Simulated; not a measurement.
# Ni3Cr3P3, PBE +U: a self-consistent calculation at fixed positions

Program: an electronic-structure code (development build), plane waves with its own PAW datasets. The cell is a known structure type with other elements put in, at an estimated volume. It was generated, and needn't be a real material.

## Input

Lengths are in Å, energies in eV and positions fractional. Keys for the starting density, mixing and convergence are left out.

```yaml
crystal:
  lattice:
    - [5.946481, 0.0, 0.0]
    - [-2.97324, 5.149806, 0.0]
    - [0.0, 0.0, 3.560872]
  atoms:
    - { symbol: Ni, position: [0.2515, 0.0, 0.0], spin: 2.0 }
    - { symbol: Ni, position: [0.7485, 0.7485, 0.0], spin: 2.0 }
    - { symbol: Ni, position: [0.0, 0.2515, 0.0], spin: 2.0 }
    - { symbol: Cr, position: [0.5729, 0.0, 0.5], spin: 3.0 }
    - { symbol: Cr, position: [0.4271, 0.4271, 0.5], spin: 3.0 }
    - { symbol: Cr, position: [0.0, 0.5729, 0.5], spin: 3.0 }
    - { symbol: P, position: [0.0, 0.0, 0.5] }
    - { symbol: P, position: [0.3333, 0.6667, 0.0] }
    - { symbol: P, position: [0.6667, 0.3333, 0.0] }
kpoints:
  mp_grid: { grid: [4, 4, 5], shift: [0.0, 0.0, 0.0] }
magnetization:
  spin_polarized: true
  magnetic_field: 147.52
scf:
  occupations: { method: tetrahedron }
hamiltonian:
  pseudopotentials: { kind: paw }
  xc: pbe
  hubbard:
    projectors: atomic
    sites:
      - { species: Cr, l: d, u_eff: 1.06 }
      - { species: Ni, l: d, u_eff: 5.9 }
basis:
  ecutwfc: 420
```

## Result

- Free energy: -29914.8189 eV per cell, -3323.8688 eV per atom (its zero depends on the PAW datasets)
- Valence electrons: 111
- k-points at the start of the run: 21
- Spin: collinear
- Total spin moment of the cell: about 9.0 μB

Electrons near each atom are the smooth valence density's integral over a sphere (radii in Å: Ni 1.38, Cr 1.40, P 1.39). The spheres may overlap, only waves up to 11 Å⁻¹ are summed, and the values aren't ionic charges. The spin moments are the program's own, from other spheres that don't overlap.

| Atom | Electrons | Spin moment, μB |
|---|---|---|
| Ni 1 | 18.29 | -0.03 |
| Ni 2 | 18.29 | -0.03 |
| Ni 3 | 18.29 | -0.03 |
| Cr 4 | 13.43 | 2.91 |
| Cr 5 | 13.43 | 2.91 |
| Cr 6 | 13.43 | 2.91 |
| P 7 | 5.02 | -0.13 |
| P 8 | 5.14 | -0.14 |
| P 9 | 5.14 | -0.14 |

Long-wave Fourier components of the smooth valence density, as its integral over the cell times exp(-iG·r), in electrons:

| h k l | d, Å | Re | Im |
|---|---|---|---|
| 0 1 0 | 5.150 | 6.42 | 0.00 |
| 1 0 0 | 5.150 | 6.42 | 0.00 |
| 1 -1 0 | 5.150 | 6.42 | 0.00 |
| 0 0 1 | 3.561 | 15.4 | 0.00 |
| 1 1 0 | 2.973 | -19.8 | -11.9 |
| 2 -1 0 | 2.973 | -19.8 | 11.9 |
| 1 -2 0 | 2.973 | -19.8 | -11.9 |
| 0 1 1 | 2.929 | 17.3 | 0.00 |
| 0 1 -1 | 2.929 | 17.3 | 0.00 |
| 1 0 1 | 2.929 | 17.3 | 0.00 |
| 1 0 -1 | 2.929 | 17.3 | 0.00 |
| 1 -1 1 | 2.929 | 17.3 | 0.00 |
| 1 -1 -1 | 2.929 | 17.3 | 0.00 |
| 0 2 0 | 2.575 | 5.97 | 0.00 |

This state isn't known to be the ground state.
